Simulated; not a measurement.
# Cu2HgS4, a composed functional: a self-consistent calculation at fixed positions

Program: an electronic-structure code (development build), plane waves with its own PAW datasets. The cell is a known structure type with other elements put in, at an estimated volume. It was generated, and needn't be a real material.

## Input

Lengths are in Å, energies in eV and positions fractional. Keys for the starting density, mixing and convergence are left out.

```yaml
crystal:
  lattice:
    - [0.0, 5.49862537, 0.0]
    - [5.49862537, 0.0, 0.0]
    - [2.74931269, 2.74931269, -5.13993273]
  atoms:
    - { symbol: Cu, position: [0.5, 0.5, 0.0] }
    - { symbol: Hg, position: [0.0, 0.0, 0.0] }
    - { symbol: Cu, position: [0.75, 0.25, 0.5] }
    - { symbol: S, position: [0.397, 0.417, 0.726] }
    - { symbol: S, position: [0.583, 0.123, 0.274] }
    - { symbol: S, position: [0.877, 0.857, 0.726] }
    - { symbol: S, position: [0.143, 0.603, 0.274] }
kpoints:
  mp_grid: { grid: [4, 4, 4], shift: [0.0, 0.0, 0.5] }
magnetization:
  spin_polarized: false
scf:
  occupations: { method: fermi_dirac }
  lower_state_search: "off"
hamiltonian:
  pseudopotentials: { kind: paw }
  xc: { exchange: { pbe: 0.78, slater: 0.22 }, correlation: pbe }
basis:
  ecutwfc: 420
```

## Result

- Free energy: -30498.2473 eV per cell, -4356.8925 eV per atom (its zero depends on the PAW datasets)
- Energy extrapolated to zero smearing: -30498.1278 eV per cell
- Valence electrons: 82
- k-points at the start of the run: 12
- Spin: not polarised

Electrons near each atom are the smooth valence density's integral over a sphere (radii in Å: Cu 1.40, Hg 1.40, S 1.32). The spheres may overlap, only waves up to 11 Å⁻¹ are summed, and the values aren't ionic charges.

| Atom | Electrons |
|---|---|
| Cu 1 | 18.75 |
| Hg 2 | 18.61 |
| Cu 3 | 18.58 |
| S 4 | 5.18 |
| S 5 | 5.18 |
| S 6 | 5.18 |
| S 7 | 5.18 |

Long-wave Fourier components of the smooth valence density, as its integral over the cell times exp(-iG·r), in electrons:

| h k l | d, Å | Re | Im |
|---|---|---|---|
| 0 0 1 | 5.140 | 14.0 | 0.00 |
| 0 1 0 | 4.849 | -1.93 | -16.0 |
| 0 1 1 | 4.849 | -1.93 | 16.0 |
| 1 0 0 | 4.849 | -1.93 | 16.0 |
| 1 0 1 | 4.849 | -1.93 | -16.0 |
| 1 1 1 | 3.888 | 14.9 | 0.00 |
| 1 -1 0 | 3.888 | 14.9 | 0.00 |
| 1 1 0 | 3.101 | 42.1 | 10.5 |
| 1 1 2 | 3.101 | 42.1 | -10.5 |
| 1 -1 1 | 3.101 | 42.1 | 10.5 |
| 1 -1 -1 | 3.101 | 42.1 | -10.5 |
| 0 1 2 | 2.908 | -1.10 | -14.5 |
| 0 1 -1 | 2.908 | -1.10 | 14.5 |
| 1 0 2 | 2.908 | -1.10 | 14.5 |

This state isn't known to be the ground state.
